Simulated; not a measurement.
# Re2F4, PBE with spin-orbit coupling: a self-consistent calculation at fixed positions

Program: an electronic-structure code (development build), plane waves with its own PAW datasets. The cell is a known structure type with other elements put in, at an estimated volume. It was generated, and needn't be a real material.

## Input

Lengths are in Å, energies in eV and positions fractional. Keys for the starting density, mixing and convergence are left out.

```yaml
crystal:
  lattice:
    - [4.671763, 0.0, 0.0]
    - [0.0, 4.671763, 0.0]
    - [0.0, 0.0, 3.111795]
  atoms:
    - { symbol: Re, position: [0.0, 0.0, 0.0], spin: 2, spin_axis: [0.0, 0.0, 1.0] }
    - { symbol: Re, position: [0.5, 0.5, 0.5], spin: -2, spin_axis: [0.0, 0.0, 1.0] }
    - { symbol: F, position: [0.3024, 0.3024, 0.0] }
    - { symbol: F, position: [0.1976, 0.8024, 0.5] }
    - { symbol: F, position: [0.6976, 0.6976, 0.0] }
    - { symbol: F, position: [0.8024, 0.1976, 0.5] }
kpoints:
  mp_grid: { grid: [4, 4, 6], shift: [0.5, 0.5, 0.5] }
magnetization:
  noncollinear: true
  spin_orbit: true
scf:
  occupations: { method: fermi_dirac }
hamiltonian:
  pseudopotentials: { kind: paw_fr }
  xc: pbe
basis:
  ecutwfc: 420
```

## Result

- Free energy: -25012.5892 eV per cell, -4168.7649 eV per atom (its zero depends on the PAW datasets)
- Energy extrapolated to zero smearing: -25012.5135 eV per cell
- Valence electrons: 58
- k-points at the start of the run: 9
- Spin: spinor wavefunctions
- Total spin moment of the cell: about (0.0, 0.0, 0.0) μB

Electrons near each atom are the smooth valence density's integral over a sphere (radii in Å: Re 1.40, F 0.96). The spheres may overlap, only waves up to 11 Å⁻¹ are summed, and the values aren't ionic charges. The spin moments are the program's own, under a smooth weight round each atom that overlaps its neighbours', so an atom can show some of a neighbour's spin and they needn't add up to the total.

| Atom | Electrons | Spin moment (x, y, z), μB |
|---|---|---|
| Re 1 | 14.20 | 0.00, 0.00, 0.28 |
| Re 2 | 14.20 | 0.00, 0.00, -0.28 |
| F 3 | 6.85 | 0.00, 0.00, -0.01 |
| F 4 | 6.85 | 0.00, 0.00, 0.01 |
| F 5 | 6.85 | 0.00, 0.00, -0.01 |
| F 6 | 6.85 | 0.00, 0.00, 0.01 |

Long-wave Fourier components of the smooth valence density, as its integral over the cell times exp(-iG·r), in electrons:

| h k l | d, Å | Re | Im |
|---|---|---|---|
| 1 1 0 | 3.303 | 20.5 | 0.00 |
| 1 -1 0 | 3.303 | 20.5 | 0.00 |
| 0 1 1 | 2.590 | 7.70 | 0.00 |
| 0 1 -1 | 2.590 | 7.70 | 0.00 |
| 1 0 1 | 2.590 | 7.70 | 0.00 |
| 1 0 -1 | 2.590 | 7.70 | 0.00 |
| 0 2 0 | 2.336 | -2.28 | 0.00 |
| 2 0 0 | 2.336 | -2.28 | 0.00 |
| 1 1 1 | 2.265 | -15.8 | 0.00 |
| 1 1 -1 | 2.265 | -15.8 | 0.00 |
| 1 -1 1 | 2.265 | 15.8 | 0.00 |
| 1 -1 -1 | 2.265 | 15.8 | 0.00 |
| 1 2 0 | 2.089 | 9.53 | 0.00 |
| 1 -2 0 | 2.089 | -9.53 | 0.00 |

This state isn't known to be the ground state.
